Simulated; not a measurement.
# Mg3N6Be6, PBE: a self-consistent calculation at fixed positions

Program: an electronic-structure code (development build), plane waves with its own PAW datasets. The cell is a slab in vacuum. It was generated, and needn't be a real material.

## Input

Lengths are in Å, energies in eV and positions fractional. Keys for the starting density, mixing and convergence are left out.

```yaml
crystal:
  lattice:
    - [2.921721, 0.0, 0.0]
    - [-0.041914, 5.056576, 0.0]
    - [0.0, 0.0, 17.623531]
  atoms:
    - { symbol: Mg, position: [0.952148, 0.993971, 0.021258] }
    - { symbol: Mg, position: [0.387023, 0.006149, 0.172784] }
    - { symbol: Mg, position: [0.826708, 0.01452, 0.330323] }
    - { symbol: "N", position: [0.414097, 0.284524, 0.072927] }
    - { symbol: "N", position: [0.891851, 0.268908, 0.219622] }
    - { symbol: "N", position: [0.344381, 0.300219, 0.383358] }
    - { symbol: "N", position: [0.886377, 0.749361, 0.124805] }
    - { symbol: "N", position: [0.339119, 0.731754, 0.273507] }
    - { symbol: "N", position: [0.853923, 0.741907, 0.428779] }
    - { symbol: Be, position: [0.353142, 0.633205, 0.080484] }
    - { symbol: Be, position: [0.908782, 0.618463, 0.224126] }
    - { symbol: Be, position: [0.33343, 0.628948, 0.379575] }
    - { symbol: Be, position: [0.898108, 0.386742, 0.119909] }
    - { symbol: Be, position: [0.348921, 0.406725, 0.280934] }
    - { symbol: Be, position: [0.860885, 0.38836, 0.430522] }
kpoints:
  mp_grid: { grid: [6, 4, 1], shift: [0.0, 0.0, 0.0] }
magnetization:
  spin_polarized: false
scf:
  occupations: { method: fermi_dirac }
  lower_state_search: "off"
hamiltonian:
  pseudopotentials: { kind: paw }
  xc: pbe
basis:
  ecutwfc: 420
```

## Result

- Free energy: -8639.9411 eV per cell, -575.9961 eV per atom (its zero depends on the PAW datasets)
- Energy extrapolated to zero smearing: -8639.8804 eV per cell
- Valence electrons: 72
- k-points at the start of the run: 14
- Spin: not polarised

Electrons near each atom are the smooth valence density's integral over a sphere (radii in Å: Mg 1.40, N 1.02, Be 1.31). The spheres may overlap, only waves up to 11 Å⁻¹ are summed, and the values aren't ionic charges.

| Atom | Electrons |
|---|---|
| Mg 1 | 9.12 |
| Mg 2 | 9.75 |
| Mg 3 | 9.39 |
| N 4 | 4.98 |
| N 5 | 5.01 |
| N 6 | 5.06 |
| N 7 | 5.10 |
| N 8 | 5.11 |
| N 9 | 4.75 |
| Be 10 | 3.16 |
| Be 11 | 3.52 |
| Be 12 | 3.50 |
| Be 13 | 3.46 |
| Be 14 | 3.27 |
| Be 15 | 2.93 |

Long-wave Fourier components of the smooth valence density, as the integral over the cell of the density times exp(-iG·r), in electrons:

| h k l | d, Å | Re | Im |
|---|---|---|---|
| 0 0 1 | 17.623 | 9.42 | -47.8 |
| 0 0 2 | 8.812 | -4.89 | -2.85 |
| 0 0 3 | 5.875 | 6.77 | -12.5 |
| 0 1 0 | 5.057 | 16.3 | 0.06 |
| 0 1 1 | 4.861 | 8.19 | -11.9 |
| 0 1 -1 | 4.861 | 8.81 | 7.40 |
| 0 0 4 | 4.406 | -4.58 | -2.51 |
| 0 1 2 | 4.386 | -1.04 | -2.35 |
| 0 1 -2 | 4.386 | 0.24 | 3.26 |
| 0 1 3 | 3.832 | 5.95 | -2.23 |
| 0 1 -3 | 3.832 | 6.63 | -3.29 |
| 0 0 5 | 3.525 | 7.35 | -0.43 |
| 0 1 4 | 3.322 | -0.04 | -2.25 |
| 0 1 -4 | 3.322 | 3.47 | 4.22 |

This state isn't known to be the ground state.
